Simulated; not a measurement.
# Bi4O12Al4, PBE: a self-consistent calculation at fixed positions

Program: an electronic-structure code (development build), plane waves with its own PAW datasets. The cell is strained, with displaced atoms. It was generated, and needn't be a real material.

## Input

Lengths are in Å, energies in eV and positions fractional. Keys for the starting density, mixing and convergence are left out.

```yaml
crystal:
  lattice:
    - [7.958826, 4.845122, 0.419184]
    - [-2.66391, 4.86412, 0.21779]
    - [0.089116, -2.982434, 4.410442]
  atoms:
    - { symbol: Bi, position: [0.9965, 0.031253, 0.001105] }
    - { symbol: Bi, position: [0.496584, 0.501374, 0.987076] }
    - { symbol: Bi, position: [0.265578, 0.741917, 0.469176] }
    - { symbol: Bi, position: [0.748327, 0.245783, 0.491382] }
    - { symbol: O, position: [0.253519, 0.661318, 0.878911] }
    - { symbol: O, position: [0.748211, 0.189823, 0.875757] }
    - { symbol: O, position: [0.471549, 0.978596, 0.85901] }
    - { symbol: O, position: [0.975606, 0.481258, 0.88497] }
    - { symbol: O, position: [0.237116, 0.188925, 0.895869] }
    - { symbol: O, position: [0.725256, 0.684229, 0.86911] }
    - { symbol: O, position: [0.225641, 0.125499, 0.38468] }
    - { symbol: O, position: [0.702233, 0.670738, 0.379014] }
    - { symbol: O, position: [0.468498, 0.460773, 0.388364] }
    - { symbol: O, position: [0.984478, 0.965551, 0.3898] }
    - { symbol: O, position: [0.488755, 0.970845, 0.380838] }
    - { symbol: O, position: [0.993125, 0.43432, 0.347401] }
    - { symbol: Al, position: [0.113046, 0.340158, 0.69686] }
    - { symbol: Al, position: [0.609104, 0.822433, 0.64544] }
    - { symbol: Al, position: [0.354508, 0.111549, 0.184756] }
    - { symbol: Al, position: [0.853026, 0.55732, 0.166147] }
kpoints:
  mp_grid: { grid: [2, 4, 4], shift: [0.5, 0.0, 0.0] }
magnetization:
  spin_polarized: false
scf:
  occupations: { method: gaussian, width: 0.0648 }
  lower_state_search: "off"
hamiltonian:
  pseudopotentials: { kind: paw }
  xc: pbe
total_charge: 2
basis:
  ecutwfc: 420
```

## Result

- Free energy: -58573.1438 eV per cell, -2928.6572 eV per atom (its zero depends on the PAW datasets)
- Energy extrapolated to zero smearing: -58573.1298 eV per cell
- Valence electrons: 142
- k-points at the start of the run: 16
- Spin: not polarised

Electrons near each atom are the smooth valence density's integral over a sphere (radii in Å: Bi 1.40, O 0.95, Al 1.40). The spheres may overlap, only waves up to 11 Å⁻¹ are summed, and the values aren't ionic charges.

| Atom | Electrons |
|---|---|
| Bi 1 | 12.58 |
| Bi 2 | 12.49 |
| Bi 3 | 12.48 |
| Bi 4 | 12.50 |
| O 5 | 5.59 |
| O 6 | 5.67 |
| O 7 | 5.65 |
| O 8 | 5.70 |
| O 9 | 5.72 |
| O 10 | 5.65 |
| O 11 | 5.72 |
| O 12 | 5.79 |
| O 13 | 5.68 |
| O 14 | 5.56 |
| O 15 | 5.67 |
| O 16 | 5.74 |
| Al 17 | 3.50 |
| Al 18 | 3.99 |
| Al 19 | 3.73 |
| Al 20 | 3.32 |

Long-wave Fourier components of the smooth valence density, as its integral over the cell times exp(-iG·r), in electrons:

| h k l | d, Å | Re | Im |
|---|---|---|---|
| 1 0 0 | 9.030 | -2.85 | -1.10 |
| 0 1 0 | 4.896 | -0.27 | -3.29 |
| 0 1 -1 | 4.578 | -3.85 | -1.54 |
| 0 0 1 | 4.566 | 0.04 | -1.69 |
| 1 0 -1 | 4.550 | 5.43 | 1.52 |
| 2 0 0 | 4.515 | 0.31 | 3.47 |
| 1 -1 0 | 4.445 | 0.10 | 3.27 |
| 1 1 -1 | 4.410 | 0.52 | 4.08 |
| 1 1 0 | 4.175 | 19.9 | -14.6 |
| 1 -1 1 | 3.820 | 18.0 | -6.43 |
| 1 0 1 | 3.723 | 0.74 | -1.87 |
| 2 0 -1 | 3.697 | 19.6 | 12.1 |
| 2 1 -1 | 3.543 | 3.57 | -0.83 |
| 2 -1 0 | 3.450 | -0.40 | 1.99 |

This state isn't known to be the ground state.
